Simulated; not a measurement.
# W, a composed functional: a self-consistent calculation at fixed positions

Program: an electronic-structure code (development build), plane waves with its own PAW datasets. The cell matches entry 9006497 of the Crystallography Open Database, at 1.008 times its volume per atom.

## Input

Lengths are in Å, energies in eV and positions fractional. Keys for the starting density, mixing and convergence are left out.

```yaml
crystal:
  lattice:
    - [-1.59967968, 1.59967968, 1.59967968]
    - [1.59967968, -1.59967968, 1.59967968]
    - [1.59967968, 1.59967968, -1.59967968]
  atoms:
    - { symbol: W, position: [0.0, 0.0, 0.0] }
kpoints:
  mp_grid: { grid: [8, 8, 8], shift: [0.5, 0.5, 0.5] }
magnetization:
  spin_polarized: false
scf:
  occupations: { method: fermi_dirac }
  lower_state_search: "off"
hamiltonian:
  pseudopotentials: { kind: paw }
  xc:
    exchange: { pbe: { weight: 1.0, kappa: 0.475, mu: 0.266 } }
    correlation: lda
basis:
  ecutwfc: 420
```

## Result

- Free energy: -10513.9623 eV per cell, -10513.9623 eV per atom (its zero depends on the PAW datasets)
- Energy extrapolated to zero smearing: -10513.9496 eV per cell
- Valence electrons: 14
- k-points at the start of the run: 26
- Spin: not polarised

Electrons near each atom are the smooth valence density's integral over a sphere (radii in Å: W 1.40). The spheres may overlap, only waves up to 11 Å⁻¹ are summed, and the values aren't ionic charges.

| Atom | Electrons |
|---|---|
| W 1 | 12.64 |

Long-wave Fourier components of the smooth valence density, as its integral over the cell times exp(-iG·r), in electrons:

| h k l | d, Å | Re | Im |
|---|---|---|---|
| 1 0 0 | 2.262 | 4.90 | 0.00 |
| 0 0 1 | 2.262 | 4.90 | 0.00 |
| 0 1 0 | 2.262 | 4.90 | 0.00 |
| 0 1 -1 | 2.262 | 4.90 | 0.00 |
| 1 0 -1 | 2.262 | 4.90 | 0.00 |
| 1 -1 0 | 2.262 | 4.90 | 0.00 |
| 1 1 -1 | 1.600 | 2.20 | 0.00 |
| 1 -1 1 | 1.600 | 2.20 | 0.00 |
| 1 -1 -1 | 1.600 | 2.20 | 0.00 |
| 0 1 -2 | 1.306 | 1.05 | 0.00 |
| 0 2 -1 | 1.306 | 1.05 | 0.00 |
| 1 0 1 | 1.306 | 1.05 | 0.00 |
| 1 0 -2 | 1.306 | 1.05 | 0.00 |
| 1 1 0 | 1.306 | 1.05 | 0.00 |

This state isn't known to be the ground state.
